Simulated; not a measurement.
# Tb4Ti4Pb2, PBE: a self-consistent calculation at fixed positions

Program: an electronic-structure code (development build), plane waves with its own PAW datasets. The cell is a known structure type with other elements put in, at an estimated volume. It was generated, and needn't be a real material.

## Input

Lengths are in Å, energies in eV and positions fractional. Keys for the starting density, mixing and convergence are left out.

```yaml
crystal:
  lattice:
    - [7.78644509, 0.0, 0.0]
    - [0.0, 7.78644509, 0.0]
    - [0.0, 0.0, 3.70550075]
  atoms:
    - { symbol: Tb, position: [0.1744, 0.6744, 0.5] }
    - { symbol: Tb, position: [0.3256, 0.1744, 0.5] }
    - { symbol: Tb, position: [0.8256, 0.3256, 0.5] }
    - { symbol: Tb, position: [0.6744, 0.8256, 0.5] }
    - { symbol: Ti, position: [0.3763, 0.8763, 0.0] }
    - { symbol: Ti, position: [0.1237, 0.3763, 0.0] }
    - { symbol: Ti, position: [0.6237, 0.1237, 0.0] }
    - { symbol: Ti, position: [0.8763, 0.6237, 0.0] }
    - { symbol: Pb, position: [0.0, 0.0, 0.0] }
    - { symbol: Pb, position: [0.5, 0.5, 0.0] }
kpoints:
  mp_grid: { grid: [3, 3, 5], shift: [0.5, 0.5, 0.0] }
magnetization:
  spin_polarized: true
scf:
  occupations: { method: fermi_dirac, width: 0.0931 }
hamiltonian:
  pseudopotentials: { kind: paw }
  xc: pbe
basis:
  ecutwfc: 420
```

## Result

- Free energy: -73585.7690 eV per cell, -7358.5769 eV per atom (its zero depends on the PAW datasets)
- Energy extrapolated to zero smearing: -73585.3483 eV per cell
- Valence electrons: 152
- k-points at the start of the run: 23 (the crystal's symmetry wasn't imposed)
- Spin: collinear
- Total spin moment of the cell: about 0.0 μB

Electrons near each atom are the smooth valence density's integral over a sphere (radii in Å: Tb 1.40, Ti 1.40, Pb 1.40). The spheres may overlap, only waves up to 11 Å⁻¹ are summed, and the values aren't ionic charges. The spin moments are the program's own, from other spheres that don't overlap.

| Atom | Electrons | Spin moment, μB |
|---|---|---|
| Tb 1 | 16.95 | -5.96 |
| Tb 2 | 16.95 | -5.96 |
| Tb 3 | 16.95 | 5.96 |
| Tb 4 | 16.95 | 5.96 |
| Ti 5 | 10.95 | 0.34 |
| Ti 6 | 10.95 | 0.34 |
| Ti 7 | 10.95 | -0.34 |
| Ti 8 | 10.95 | -0.34 |
| Pb 9 | 12.16 | 0.00 |
| Pb 10 | 12.16 | 0.00 |

Long-wave Fourier components of the smooth valence density, as its integral over the cell times exp(-iG·r), in electrons:

| h k l | d, Å | Re | Im |
|---|---|---|---|
| 1 1 0 | 5.506 | -11.4 | 0.00 |
| 1 -1 0 | 5.506 | -11.4 | 0.00 |
| 0 2 0 | 3.893 | -12.2 | 0.00 |
| 2 0 0 | 3.893 | -12.3 | 0.00 |
| 0 0 1 | 3.705 | -1.29 | 0.00 |
| 1 2 0 | 3.482 | -14.3 | 0.00 |
| 1 -2 0 | 3.482 | 14.3 | 0.00 |
| 2 1 0 | 3.482 | 14.3 | 0.00 |
| 2 -1 0 | 3.482 | -14.3 | 0.00 |
| 1 1 1 | 3.074 | 10.1 | 0.00 |
| 1 1 -1 | 3.074 | 10.1 | 0.00 |
| 1 -1 1 | 3.074 | 10.1 | 0.00 |
| 1 -1 -1 | 3.074 | 10.1 | 0.00 |
| 2 2 0 | 2.753 | 28.4 | 0.00 |

This state isn't known to be the ground state. An open f shell has many self-consistent states, and a run often ends in a higher one.
